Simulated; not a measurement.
# NaHo, r2SCAN: a self-consistent calculation at fixed positions

Program: an electronic-structure code (development build), plane waves with its own PAW datasets. The cell is a known structure type with other elements put in, at an estimated volume. It was generated, and needn't be a real material.

## Input

Lengths are in Å, energies in eV and positions fractional. Keys for the starting density, mixing and convergence are left out.

```yaml
crystal:
  lattice:
    - [3.645565, 0.0, 0.0]
    - [0.0, 3.645565, 0.0]
    - [0.0, 0.0, 3.645565]
  atoms:
    - { symbol: Na, position: [0.0, 0.0, 0.0] }
    - { symbol: Ho, position: [0.5, 0.5, 0.5] }
kpoints:
  mp_grid: { grid: [5, 5, 5], shift: [0.5, 0.5, 0.5] }
magnetization:
  spin_polarized: false
scf:
  occupations: { method: fermi_dirac, width: 0.0729 }
  lower_state_search: standard
hamiltonian:
  pseudopotentials: { kind: paw }
  xc: r2scan
basis:
  ecutwfc: 500
```

## Result

- Free energy: -12815.1558 eV per cell, -6407.5779 eV per atom (its zero depends on the PAW datasets)
- Energy extrapolated to zero smearing: -12815.0249 eV per cell
- Valence electrons: 30
- k-points at the start of the run: 63 (the crystal's symmetry wasn't imposed)
- Spin: not polarised

Electrons near each atom are the smooth valence density's integral over a sphere (radii in Å: Na 1.40, Ho 1.40). The spheres may overlap, only waves up to 11 Å⁻¹ are summed, and the values aren't ionic charges.

| Atom | Electrons |
|---|---|
| Na 1 | 8.61 |
| Ho 2 | 18.94 |

Long-wave Fourier components of the smooth valence density, as its integral over the cell times exp(-iG·r), in electrons:

| h k l | d, Å | Re | Im |
|---|---|---|---|
| 0 0 1 | 3.646 | -8.01 | 0.00 |
| 0 1 0 | 3.646 | -8.01 | 0.00 |
| 1 0 0 | 3.646 | -8.01 | 0.00 |
| 0 1 1 | 2.578 | 18.3 | 0.00 |
| 0 1 -1 | 2.578 | 18.3 | 0.00 |
| 1 0 1 | 2.578 | 18.3 | 0.00 |
| 1 0 -1 | 2.578 | 18.3 | 0.00 |
| 1 1 0 | 2.578 | 18.3 | 0.00 |
| 1 -1 0 | 2.578 | 18.3 | 0.00 |
| 1 1 1 | 2.105 | -4.60 | 0.00 |
| 1 1 -1 | 2.105 | -4.60 | 0.00 |
| 1 -1 1 | 2.105 | -4.60 | 0.00 |
| 1 -1 -1 | 2.105 | -4.60 | 0.00 |
| 0 0 2 | 1.823 | 13.3 | 0.00 |

This state isn't known to be the ground state.
